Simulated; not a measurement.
# BaSbCl6, PBE with spin-orbit coupling: a self-consistent calculation at fixed positions

Program: an electronic-structure code (development build), plane waves with its own PAW datasets. The cell is a known structure type with other elements put in, at an estimated volume. It was generated, and needn't be a real material.

## Input

Lengths are in Å, energies in eV and positions fractional. Keys for the starting density, mixing and convergence are left out.

```yaml
crystal:
  lattice:
    - [4.61952, 2.667083, 3.218784]
    - [-4.61952, 2.667083, 3.218784]
    - [0.0, -5.334166, 3.218784]
  atoms:
    - { symbol: Ba, position: [0.5, 0.5, 0.5] }
    - { symbol: Sb, position: [0.0, 0.0, 0.0] }
    - { symbol: Cl, position: [0.1993, 0.2839, 0.9179] }
    - { symbol: Cl, position: [0.9179, 0.1993, 0.2839] }
    - { symbol: Cl, position: [0.2839, 0.9179, 0.1993] }
    - { symbol: Cl, position: [0.8007, 0.7161, 0.0821] }
    - { symbol: Cl, position: [0.0821, 0.8007, 0.7161] }
    - { symbol: Cl, position: [0.7161, 0.0821, 0.8007] }
kpoints:
  mp_grid: { grid: [3, 3, 3], shift: [0.5, 0.5, 0.5] }
magnetization:
  noncollinear: true
  spin_orbit: true
scf:
  occupations: { method: fermi_dirac }
hamiltonian:
  pseudopotentials: { kind: paw_fr }
  xc: pbe
basis:
  ecutwfc: 420
```

## Result

- Free energy: -18923.3256 eV per cell, -2365.4157 eV per atom (its zero depends on the PAW datasets)
- Energy extrapolated to zero smearing: -18923.2726 eV per cell
- Valence electrons: 67
- k-points at the start of the run: 6
- Spin: spinor wavefunctions, with every site's spin moment under 0.01 μB

Electrons near each atom are the smooth valence density's integral over a sphere (radii in Å: Ba 1.40, Sb 1.40, Cl 1.28). The spheres may overlap, only waves up to 11 Å⁻¹ are summed, and the values aren't ionic charges.

| Atom | Electrons |
|---|---|
| Ba 1 | 7.23 |
| Sb 2 | 14.26 |
| Cl 3 | 6.40 |
| Cl 4 | 6.40 |
| Cl 5 | 6.40 |
| Cl 6 | 6.40 |
| Cl 7 | 6.40 |
| Cl 8 | 6.40 |

Long-wave Fourier components of the smooth valence density, as its integral over the cell times exp(-iG·r), in electrons:

| h k l | d, Å | Re | Im |
|---|---|---|---|
| 0 0 1 | 6.161 | 17.3 | 0.00 |
| 0 1 0 | 6.161 | 17.3 | 0.00 |
| 1 0 0 | 6.161 | 17.3 | 0.00 |
| 1 -1 0 | 4.620 | 17.1 | 0.00 |
| 0 1 -1 | 4.620 | 17.1 | 0.00 |
| 1 0 -1 | 4.620 | 17.1 | 0.00 |
| 0 1 1 | 4.134 | 16.4 | 0.00 |
| 1 0 1 | 4.134 | 16.4 | 0.00 |
| 1 1 0 | 4.134 | 16.4 | 0.00 |
| 1 -1 1 | 3.696 | 10.7 | 0.00 |
| 1 -1 -1 | 3.696 | 10.7 | 0.00 |
| 1 1 -1 | 3.696 | 10.7 | 0.00 |
| 1 1 1 | 3.219 | -13.6 | 0.00 |
| 0 0 2 | 3.080 | 3.75 | 0.00 |

This state isn't known to be the ground state.
